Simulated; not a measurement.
# Pd2NdSi2, a composed functional: a self-consistent calculation at fixed positions

Program: an electronic-structure code (development build), plane waves with its own PAW datasets. The cell is a known structure type with other elements put in, then strained and with its atoms displaced. It was generated, and needn't be a real material.

## Input

Lengths are in Å, energies in eV and positions fractional. Keys for the starting density, mixing and convergence are left out.

```yaml
crystal:
  lattice:
    - [-0.026234, 4.115194, -0.01673]
    - [4.185089, -0.026234, 0.024446]
    - [2.049384, 2.065042, -5.071706]
  atoms:
    - { symbol: Pd, position: [0.744731, 0.256278, 0.491318] }
    - { symbol: Pd, position: [0.256388, 0.753725, 0.490029] }
    - { symbol: Nd, position: [0.987216, 0.985435, 0.00412] }
    - { symbol: Si, position: [0.380911, 0.374438, 0.244434] }
    - { symbol: Si, position: [0.616331, 0.608991, 0.749115] }
kpoints:
  mp_grid: { grid: [5, 5, 4], shift: [0.5, 0.0, 0.5] }
magnetization:
  spin_polarized: false
scf:
  occupations: { method: fermi_dirac, width: 0.0271 }
  lower_state_search: standard
hamiltonian:
  pseudopotentials: { kind: paw }
  xc: { exchange: r2scan, correlation: pbe }
basis:
  ecutwfc: 500
```

## Result

- Free energy: -22594.3848 eV per cell, -4518.8770 eV per atom (its zero depends on the PAW datasets)
- Energy extrapolated to zero smearing: -22594.3622 eV per cell
- Valence electrons: 58
- k-points at the start of the run: 50
- Spin: not polarised

Electrons near each atom are the smooth valence density's integral over a sphere (radii in Å: Pd 1.40, Nd 1.40, Si 1.40). The spheres may overlap, only waves up to 11 Å⁻¹ are summed, and the values aren't ionic charges.

| Atom | Electrons |
|---|---|
| Pd 1 | 17.62 |
| Pd 2 | 17.61 |
| Nd 3 | 11.49 |
| Si 4 | 3.74 |
| Si 5 | 3.65 |

Long-wave Fourier components of the smooth valence density, as its integral over the cell times exp(-iG·r), in electrons:

| h k l | d, Å | Re | Im |
|---|---|---|---|
| 0 0 1 | 5.075 | -20.1 | -2.07 |
| 0 1 0 | 3.885 | 5.47 | 0.65 |
| 0 1 1 | 3.853 | 6.25 | 0.38 |
| 1 0 1 | 3.824 | 6.78 | 0.44 |
| 1 0 0 | 3.803 | 4.64 | 0.66 |
| 1 -1 0 | 2.953 | -14.7 | -0.82 |
| 1 1 1 | 2.916 | -14.7 | 0.53 |
| 0 1 -1 | 2.646 | 6.40 | 0.66 |
| 1 0 2 | 2.624 | 5.73 | 0.13 |
| 0 1 2 | 2.616 | 5.94 | 0.27 |
| 1 0 -1 | 2.603 | 6.94 | 0.50 |
| 1 -1 1 | 2.568 | 25.4 | 1.56 |
| 0 0 2 | 2.538 | 23.7 | 2.03 |
| 1 -1 -1 | 2.537 | 25.1 | -0.53 |

This state isn't known to be the ground state.
